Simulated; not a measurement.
# PdMg, PBE: a self-consistent calculation at fixed positions

Program: an electronic-structure code (development build), plane waves with its own PAW datasets. The cell is a slab in vacuum. It was generated, and needn't be a real material.

## Input

Lengths are in Å, energies in eV and positions fractional. Keys for the starting density, mixing and convergence are left out.

```yaml
crystal:
  lattice:
    - [3.100412, 0.0, 0.0]
    - [0.039142, -3.109138, 0.0]
    - [0.0, 0.0, 17.874344]
  atoms:
    - { symbol: Pd, position: [0.55019, 0.493865, 0.030884], spin: 1.0 }
    - { symbol: Mg, position: [0.010503, 0.98181, 0.126278] }
kpoints:
  mp_grid: { grid: [6, 6, 1], shift: [0.5, 0.0, 0.0] }
magnetization:
  spin_polarized: true
scf:
  occupations: { method: gaussian, width: 0.0189 }
hamiltonian:
  pseudopotentials: { kind: paw }
  xc: pbe
basis:
  ecutwfc: 420
```

## Result

- Free energy: -8896.2832 eV per cell, -4448.1416 eV per atom (its zero depends on the PAW datasets)
- Energy extrapolated to zero smearing: -8896.2832 eV per cell
- Valence electrons: 28
- k-points at the start of the run: 18
- Spin: collinear, with every site's spin moment under 0.01 μB

Electrons near each atom are the smooth valence density's integral over a sphere (radii in Å: Pd 1.40, Mg 1.40). The spheres may overlap, only waves up to 11 Å⁻¹ are summed, and the values aren't ionic charges.

| Atom | Electrons |
|---|---|
| Pd 1 | 17.07 |
| Mg 2 | 8.92 |

Long-wave Fourier components of the smooth valence density, as its integral over the cell times exp(-iG·r), in electrons:

| h k l | d, Å | Re | Im |
|---|---|---|---|
| 0 0 1 | 17.874 | 24.4 | -10.4 |
| 0 0 2 | 8.937 | 15.7 | -15.9 |
| 0 0 3 | 5.958 | 6.99 | -15.0 |
| 0 0 4 | 4.469 | 2.15 | -10.2 |
| 0 0 5 | 3.575 | 2.05 | -5.40 |
| 0 1 0 | 3.109 | -4.86 | 0.36 |
| 1 0 0 | 3.100 | -4.24 | 3.25 |
| 0 1 1 | 3.063 | -6.13 | -2.55 |
| 0 1 -1 | 3.063 | -7.11 | 2.81 |
| 1 0 1 | 3.055 | -5.63 | 0.47 |
| 1 0 -1 | 3.055 | -6.42 | 6.08 |
| 0 0 6 | 2.979 | 4.71 | -3.61 |
| 0 1 2 | 2.937 | -9.99 | -2.94 |
| 0 1 -2 | 2.937 | -11.2 | 2.12 |

This state isn't known to be the ground state.
